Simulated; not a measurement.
# Ni3Te2TaGa, a composed functional: a self-consistent calculation at fixed positions

Program: an electronic-structure code (development build), plane waves with its own PAW datasets. The cell is a stack of two films. It was generated, and needn't be a real material.

## Input

Lengths are in Å, energies in eV and positions fractional. Keys for the starting density, mixing and convergence are left out.

```yaml
crystal:
  lattice:
    - [4.091357, 0.005462, -0.010094]
    - [2.050408, 3.559869, 0.02604]
    - [-0.023307, 0.082883, 9.449561]
  atoms:
    - { symbol: Ni, position: [0.186701, 0.848779, 0.254502], spin: 2.0 }
    - { symbol: Te, position: [0.496602, 0.201486, 0.377767] }
    - { symbol: Te, position: [0.817241, 0.578404, 0.136673] }
    - { symbol: Ni, position: [0.181478, 0.244473, 0.585342], spin: 2.0 }
    - { symbol: Ni, position: [0.818438, 0.998546, 0.793455], spin: 2.0 }
    - { symbol: Ta, position: [0.424117, 0.686194, 0.714218] }
    - { symbol: Ga, position: [0.227155, 0.159861, 0.869828] }
kpoints:
  mp_grid: { grid: [5, 5, 2], shift: [0.0, 0.5, 0.5] }
magnetization:
  spin_polarized: true
scf:
  occupations: { method: fermi_dirac, width: 0.036 }
hamiltonian:
  pseudopotentials: { kind: paw }
  xc: { exchange: { rpw86: 0.81, rpbe: 0.19 }, correlation: lyp }
basis:
  ecutwfc: 420
```

## Result

- Free energy: -45414.8741 eV per cell, -6487.8392 eV per atom (its zero depends on the PAW datasets)
- Energy extrapolated to zero smearing: -45414.8646 eV per cell
- Valence electrons: 112
- k-points at the start of the run: 25
- Spin: collinear, with every site's spin moment under 0.01 μB

Electrons near each atom are the smooth valence density's integral over a sphere (radii in Å: Ni 1.38, Te 1.40, Ta 1.40, Ga 1.40). The spheres may overlap, only waves up to 11 Å⁻¹ are summed, and the values aren't ionic charges.

| Atom | Electrons |
|---|---|
| Ni 1 | 17.76 |
| Te 2 | 14.24 |
| Te 3 | 14.16 |
| Ni 4 | 17.87 |
| Ni 5 | 18.15 |
| Ta 6 | 11.45 |
| Ga 7 | 12.56 |

Long-wave Fourier components of the smooth valence density, as its integral over the cell times exp(-iG·r), in electrons:

| h k l | d, Å | Re | Im |
|---|---|---|---|
| 0 0 1 | 9.448 | -5.92 | 7.29 |
| 0 0 2 | 4.724 | -32.7 | 2.12 |
| 0 1 0 | 3.557 | 19.9 | -8.88 |
| 1 1 0 | 3.551 | -6.16 | -4.22 |
| 1 0 0 | 3.542 | 6.15 | -17.4 |
| 0 1 1 | 3.348 | 14.3 | 26.8 |
| 1 0 -1 | 3.331 | 10.7 | 13.7 |
| 1 1 1 | 3.329 | 1.73 | -11.5 |
| 1 1 -1 | 3.319 | 4.39 | 1.15 |
| 0 1 -1 | 3.310 | -15.8 | 3.67 |
| 1 0 1 | 3.303 | 6.79 | 17.3 |
| 0 0 3 | 3.150 | -13.1 | 6.23 |
| 0 1 2 | 2.866 | -5.53 | 0.41 |
| 1 0 -2 | 2.852 | -2.87 | 8.83 |

This state isn't known to be the ground state.
